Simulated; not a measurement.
# O2, a composed functional: a self-consistent calculation at fixed positions

Program: an electronic-structure code (development build), plane waves with its own PAW datasets. The system is an isolated atom, molecule or cluster in a periodic box.

## Input

Lengths are in Å, energies in eV and positions fractional. Keys for the starting density, mixing and convergence are left out.

```yaml
crystal:
  lattice:
    - [12.847889, 0.0, 0.0]
    - [0.0, 9.966913, 0.0]
    - [0.0, 0.0, 10.975942]
  atoms:
    - { symbol: O, position: [0.703344, 0.004731, 0.602263] }
    - { symbol: O, position: [0.810558, 0.025108, 0.681374] }
kpoints:
  mp_grid: { grid: [1, 1, 1], shift: [0.0, 0.0, 0.0] }
magnetization:
  spin_polarized: false
scf:
  occupations: { method: fermi_dirac }
  lower_state_search: "off"
hamiltonian:
  pseudopotentials: { kind: paw }
  xc: { exchange: b88, correlation: lyp }
basis:
  ecutwfc: 420
```

## Result

- Free energy: -1130.4566 eV per cell, -565.2283 eV per atom (its zero depends on the PAW datasets)
- Energy extrapolated to zero smearing: -1130.3180 eV per cell
- Valence electrons: 12
- k-points at the start of the run: 1
- Spin: not polarised

Electrons near each atom are the smooth valence density's integral over a sphere (radii in Å: O 0.95). The spheres may overlap, only waves up to 11 Å⁻¹ are summed, and the values aren't ionic charges.

| Atom | Electrons |
|---|---|
| O 1 | 5.13 |
| O 2 | 5.13 |

Long-wave Fourier components of the smooth valence density, as its integral over the cell times exp(-iG·r), in electrons:

| h k l | d, Å | Re | Im |
|---|---|---|---|
| 1 0 0 | 12.848 | 0.48 | 11.1 |
| 0 0 1 | 10.976 | -7.10 | 8.78 |
| 0 1 0 | 9.967 | 11.5 | -1.08 |
| 1 0 1 | 8.345 | -7.67 | -5.66 |
| 1 0 -1 | 8.345 | 8.51 | -7.51 |
| 1 1 0 | 7.875 | 1.43 | 10.3 |
| 1 -1 0 | 7.875 | -0.55 | 10.9 |
| 0 1 1 | 7.379 | -5.92 | 8.91 |
| 0 1 -1 | 7.379 | -7.72 | -7.91 |
| 2 0 0 | 6.424 | -8.61 | 0.75 |
| 1 1 1 | 6.399 | -7.54 | -4.54 |
| 1 1 -1 | 6.399 | 7.44 | -7.93 |
| 1 -1 1 | 6.399 | -7.13 | -6.38 |
| 1 -1 -1 | 6.399 | 8.89 | -6.48 |

This state isn't known to be the ground state.
